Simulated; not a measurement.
# CoCl2O2H4PbCsBr3, r2SCAN: a self-consistent calculation at fixed positions

Program: an electronic-structure code (development build), plane waves with its own PAW datasets. The cell is a stack of two films. It was generated, and needn't be a real material.

## Input

Lengths are in Å, energies in eV and positions fractional. Keys for the starting density, mixing and convergence are left out.

```yaml
crystal:
  lattice:
    - [6.13644, 0.096382, 0.03154]
    - [-0.636041, -5.701097, 0.021938]
    - [0.047721, -0.040432, 9.214096]
  atoms:
    - { symbol: Co, position: [0.886134, 0.014465, 0.261913] }
    - { symbol: Cl, position: [0.234869, 0.248746, 0.146261] }
    - { symbol: Cl, position: [0.881315, 0.781917, 0.001544] }
    - { symbol: O, position: [0.749411, 0.248934, 0.157038] }
    - { symbol: O, position: [0.061069, 0.785559, 0.342092] }
    - { symbol: H, position: [0.777946, 0.419777, 0.125743] }
    - { symbol: H, position: [0.56846, 0.2333, 0.169129] }
    - { symbol: H, position: [0.294394, 0.617366, 0.017691] }
    - { symbol: H, position: [0.250849, 0.803868, 0.355555] }
    - { symbol: Pb, position: [0.359441, 0.64831, 0.530589] }
    - { symbol: Cs, position: [0.900073, 0.200412, 0.798732] }
    - { symbol: Br, position: [0.393902, 0.66503, 0.806284] }
    - { symbol: Br, position: [0.419372, 0.197932, 0.51535] }
    - { symbol: Br, position: [0.91436, 0.65719, 0.529829] }
kpoints:
  mp_grid: { grid: [3, 3, 2], shift: [0.5, 0.5, 0.5] }
magnetization:
  spin_polarized: false
scf:
  occupations: { method: gaussian, width: 0.0308 }
  lower_state_search: "off"
hamiltonian:
  pseudopotentials: { kind: paw }
  xc: r2scan
total_charge: 1
basis:
  ecutwfc: 500
```

## Result

- Free energy: -34487.7697 eV per cell, -2463.4121 eV per atom (its zero depends on the PAW datasets)
- Energy extrapolated to zero smearing: -34487.7667 eV per cell
- Valence electrons: 90
- k-points at the start of the run: 9
- Spin: not polarised

Electrons near each atom are the smooth valence density's integral over a sphere (radii in Å: Co 1.39, Cl 1.28, O 0.95, H 0.66, Pb 1.40, Cs 1.40, Br 1.40). The spheres may overlap, only waves up to 11 Å⁻¹ are summed, and the values aren't ionic charges.

| Atom | Electrons |
|---|---|
| Co 1 | 16.22 |
| Cl 2 | 6.09 |
| Cl 3 | 6.12 |
| O 4 | 5.90 |
| O 5 | 5.64 |
| H 6 | 0.91 |
| H 7 | 0.75 |
| H 8 | 0.37 |
| H 9 | 0.71 |
| Pb 10 | 11.97 |
| Cs 11 | 6.67 |
| Br 12 | 6.05 |
| Br 13 | 6.09 |
| Br 14 | 6.09 |

Long-wave Fourier components of the smooth valence density, as its integral over the cell times exp(-iG·r), in electrons:

| h k l | d, Å | Re | Im |
|---|---|---|---|
| 0 0 1 | 9.213 | -9.67 | -15.8 |
| 1 0 0 | 6.088 | 14.5 | 2.82 |
| 0 1 0 | 5.690 | 8.00 | 5.35 |
| 1 0 1 | 5.106 | 16.8 | -3.29 |
| 1 0 -1 | 5.053 | -1.95 | 27.9 |
| 0 1 1 | 4.861 | -1.64 | -29.5 |
| 0 1 -1 | 4.822 | 12.0 | 5.81 |
| 0 0 2 | 4.607 | -3.97 | -4.18 |
| 1 -1 0 | 4.447 | 7.41 | 11.8 |
| 1 -1 1 | 4.007 | 0.88 | -7.96 |
| 1 -1 -1 | 4.003 | 7.94 | 11.5 |
| 1 1 0 | 3.917 | 23.6 | 16.0 |
| 1 0 2 | 3.694 | -14.8 | -5.83 |
| 1 0 -2 | 3.654 | -14.7 | -19.9 |

This state isn't known to be the ground state.
